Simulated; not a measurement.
# Lu5HoMoSb2, a composed functional: a self-consistent calculation at fixed positions

Program: an electronic-structure code (development build), plane waves with its own PAW datasets. The cell is a crystal's, with a point defect. It was generated, and needn't be a real material.

## Input

Lengths are in Å, energies in eV and positions fractional. Keys for the starting density, mixing and convergence are left out.

```yaml
crystal:
  lattice:
    - [4.057772, 7.011152, 0.000295]
    - [-4.02289, 6.991012, 0.014868]
    - [-0.007829, 0.004703, 4.331613]
  atoms:
    - { symbol: Lu, position: [0.252668, 0.738691, 0.002814] }
    - { symbol: Ho, position: [0.742897, 0.023461, 0.970545] }
    - { symbol: Lu, position: [0.001339, 0.224855, 0.031655] }
    - { symbol: Mo, position: [0.007509, 0.965028, 0.474419] }
    - { symbol: Lu, position: [0.623188, 0.378653, 0.476183] }
    - { symbol: Lu, position: [0.398789, 0.008245, 0.481759] }
    - { symbol: Lu, position: [0.02544, 0.588456, 0.482636] }
    - { symbol: Sb, position: [0.310386, 0.349089, 0.003302] }
    - { symbol: Sb, position: [0.636547, 0.673639, 0.989261] }
kpoints:
  mp_grid: { grid: [3, 3, 4], shift: [0.0, 0.5, 0.5] }
magnetization:
  spin_polarized: false
scf:
  occupations: { method: fermi_dirac }
  lower_state_search: "off"
hamiltonian:
  pseudopotentials: { kind: paw }
  xc: { exchange: slater, correlation: lda }
basis:
  ecutwfc: 420
```

## Result

- Free energy: -101080.3702 eV per cell, -11231.1522 eV per atom (its zero depends on the PAW datasets)
- Energy extrapolated to zero smearing: -101079.9427 eV per cell
- Valence electrons: 190
- k-points at the start of the run: 18
- Spin: not polarised

Electrons near each atom are the smooth valence density's integral over a sphere (radii in Å: Lu 1.40, Ho 1.40, Mo 1.40, Sb 1.40). The spheres may overlap, only waves up to 11 Å⁻¹ are summed, and the values aren't ionic charges.

| Atom | Electrons |
|---|---|
| Lu 1 | 23.03 |
| Ho 2 | 19.08 |
| Lu 3 | 22.94 |
| Mo 4 | 12.66 |
| Lu 5 | 22.81 |
| Lu 6 | 22.77 |
| Lu 7 | 22.83 |
| Sb 8 | 13.33 |
| Sb 9 | 13.24 |

Long-wave Fourier components of the smooth valence density, as its integral over the cell times exp(-iG·r), in electrons:

| h k l | d, Å | Re | Im |
|---|---|---|---|
| 1 0 0 | 7.014 | 8.36 | -8.29 |
| 1 1 0 | 7.001 | 15.1 | 0.60 |
| 0 1 0 | 6.984 | 5.91 | -3.72 |
| 0 0 1 | 4.332 | 8.54 | -10.1 |
| 2 1 0 | 4.050 | -1.29 | 16.3 |
| 1 -1 0 | 4.040 | -21.5 | -0.30 |
| 1 2 0 | 4.033 | -12.0 | -8.88 |
| 1 0 -1 | 3.689 | 11.5 | -0.37 |
| 0 1 1 | 3.688 | 3.08 | 3.29 |
| 1 1 1 | 3.687 | 10.9 | -8.38 |
| 1 0 1 | 3.682 | 4.19 | -8.49 |
| 1 1 -1 | 3.680 | 21.4 | -4.96 |
| 0 1 -1 | 3.674 | 11.9 | -1.08 |
| 2 0 0 | 3.507 | 8.71 | -11.7 |

This state isn't known to be the ground state.
